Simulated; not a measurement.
# Ni2CeCl6, a composed functional: a self-consistent calculation at fixed positions

Program: an electronic-structure code (development build), plane waves with its own PAW datasets. The cell is disordered. It was generated, and needn't be a real material.

## Input

Lengths are in Å, energies in eV and positions fractional. Keys for the starting density, mixing and convergence are left out.

```yaml
crystal:
  lattice:
    - [6.563382, -0.40171, -1.265834]
    - [-0.256723, 7.0455, 0.258964]
    - [0.554104, 1.380203, 6.062346]
  atoms:
    - { symbol: Ni, position: [0.555259, 0.357404, 0.360437] }
    - { symbol: Ni, position: [0.822939, 0.310065, 0.835127] }
    - { symbol: Ce, position: [0.674924, 0.828666, 0.573809] }
    - { symbol: Cl, position: [0.199801, 0.942301, 0.679573] }
    - { symbol: Cl, position: [0.860186, 0.674398, 0.138955] }
    - { symbol: Cl, position: [0.306611, 0.544979, 0.942851] }
    - { symbol: Cl, position: [0.061165, 0.220673, 0.286112] }
    - { symbol: Cl, position: [0.136205, 0.533451, 0.509597] }
    - { symbol: Cl, position: [0.261438, 0.85687, 0.151344] }
kpoints:
  mp_grid: { grid: [3, 3, 3], shift: [0.5, 0.0, 0.5] }
magnetization:
  spin_polarized: false
scf:
  occupations: { method: cold, width: 0.1072 }
hamiltonian:
  pseudopotentials: { kind: paw }
  xc: { exchange: r2scan, correlation: pbe }
basis:
  ecutwfc: 500
```

## Result

- Free energy: -24774.7415 eV per cell, -2752.7491 eV per atom (its zero depends on the PAW datasets)
- Energy extrapolated to zero smearing: -24774.7385 eV per cell
- Valence electrons: 90
- k-points at the start of the run: 14
- Spin: not polarised

Electrons near each atom are the smooth valence density's integral over a sphere (radii in Å: Ni 1.38, Ce 1.40, Cl 1.28). The spheres may overlap, only waves up to 11 Å⁻¹ are summed, and the values aren't ionic charges.

| Atom | Electrons |
|---|---|
| Ni 1 | 16.70 |
| Ni 2 | 16.70 |
| Ce 3 | 8.97 |
| Cl 4 | 6.08 |
| Cl 5 | 6.11 |
| Cl 6 | 6.05 |
| Cl 7 | 6.06 |
| Cl 8 | 6.03 |
| Cl 9 | 6.04 |

Long-wave Fourier components of the smooth valence density, as its integral over the cell times exp(-iG·r), in electrons:

| h k l | d, Å | Re | Im |
|---|---|---|---|
| 0 1 0 | 6.804 | -16.4 | -11.1 |
| 1 0 0 | 6.636 | 0.54 | 8.77 |
| 0 0 1 | 6.016 | -6.84 | -1.98 |
| 0 1 1 | 5.180 | -1.87 | 5.57 |
| 1 -1 0 | 4.947 | -9.92 | -7.80 |
| 1 0 -1 | 4.664 | 18.3 | -10.4 |
| 1 1 0 | 4.576 | 18.2 | -6.40 |
| 1 -1 -1 | 4.378 | 2.29 | 19.5 |
| 1 0 1 | 4.275 | 3.37 | 9.31 |
| 0 1 -1 | 4.043 | -1.24 | -3.37 |
| 1 1 1 | 3.841 | 15.9 | -8.75 |
| 1 1 -1 | 3.472 | -6.38 | -10.6 |
| 1 -1 1 | 3.433 | -23.1 | -11.5 |
| 0 2 0 | 3.402 | -13.4 | 26.2 |

This state isn't known to be the ground state.
